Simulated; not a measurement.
# PrCuB3, r2SCAN: a self-consistent calculation at fixed positions

Program: an electronic-structure code (development build), plane waves with its own PAW datasets. The cell is a known structure type with other elements put in, then strained and with its atoms displaced. It was generated, and needn't be a real material.

## Input

Lengths are in Å, energies in eV and positions fractional. Keys for the starting density, mixing and convergence are left out.

```yaml
crystal:
  lattice:
    - [0.014023, 3.754408, -0.002281]
    - [3.694558, 0.014023, -0.009274]
    - [1.865929, 1.887078, -4.663548]
  atoms:
    - { symbol: Pr, position: [0.123105, 0.148318, 0.722231] }
    - { symbol: Cu, position: [0.543108, 0.520372, 0.964241] }
    - { symbol: B, position: [0.889021, 0.384107, 0.248856] }
    - { symbol: B, position: [0.405235, 0.875298, 0.20498] }
    - { symbol: B, position: [0.731146, 0.74896, 0.502123] }
kpoints:
  mp_grid: { grid: [5, 5, 4], shift: [0.5, 0.5, 0.0] }
magnetization:
  spin_polarized: false
scf:
  occupations: { method: fermi_dirac }
  lower_state_search: standard
hamiltonian:
  pseudopotentials: { kind: paw }
  xc: r2scan
basis:
  ecutwfc: 500
```

## Result

- Free energy: -14046.8642 eV per cell, -2809.3728 eV per atom (its zero depends on the PAW datasets)
- Energy extrapolated to zero smearing: -14046.7180 eV per cell
- Valence electrons: 41
- k-points at the start of the run: 51
- Spin: not polarised

Electrons near each atom are the smooth valence density's integral over a sphere (radii in Å: Pr 1.40, Cu 1.40, B 1.15). The spheres may overlap, only waves up to 11 Å⁻¹ are summed, and the values aren't ionic charges.

| Atom | Electrons |
|---|---|
| Pr 1 | 10.46 |
| Cu 2 | 19.17 |
| B 3 | 2.44 |
| B 4 | 2.45 |
| B 5 | 2.55 |

Long-wave Fourier components of the smooth valence density, as its integral over the cell times exp(-iG·r), in electrons:

| h k l | d, Å | Re | Im |
|---|---|---|---|
| 0 0 1 | 4.658 | 13.4 | 8.34 |
| 1 0 1 | 3.484 | -11.8 | 4.42 |
| 1 0 0 | 3.481 | -10.4 | 1.26 |
| 0 1 1 | 3.440 | -10.5 | 2.11 |
| 0 1 0 | 3.428 | -11.4 | -1.66 |
| 1 1 1 | 2.643 | 16.9 | -2.01 |
| 1 -1 0 | 2.623 | 16.8 | -0.88 |
| 1 0 2 | 2.394 | -16.4 | 0.29 |
| 1 0 -1 | 2.391 | -14.5 | 3.01 |
| 0 1 2 | 2.383 | -14.8 | -1.43 |
| 0 1 -1 | 2.371 | -15.0 | 2.10 |
| 0 0 2 | 2.329 | 7.68 | 3.81 |
| 1 1 2 | 2.303 | 10.9 | 5.26 |
| 1 1 0 | 2.295 | 10.1 | -9.75 |

This state isn't known to be the ground state.
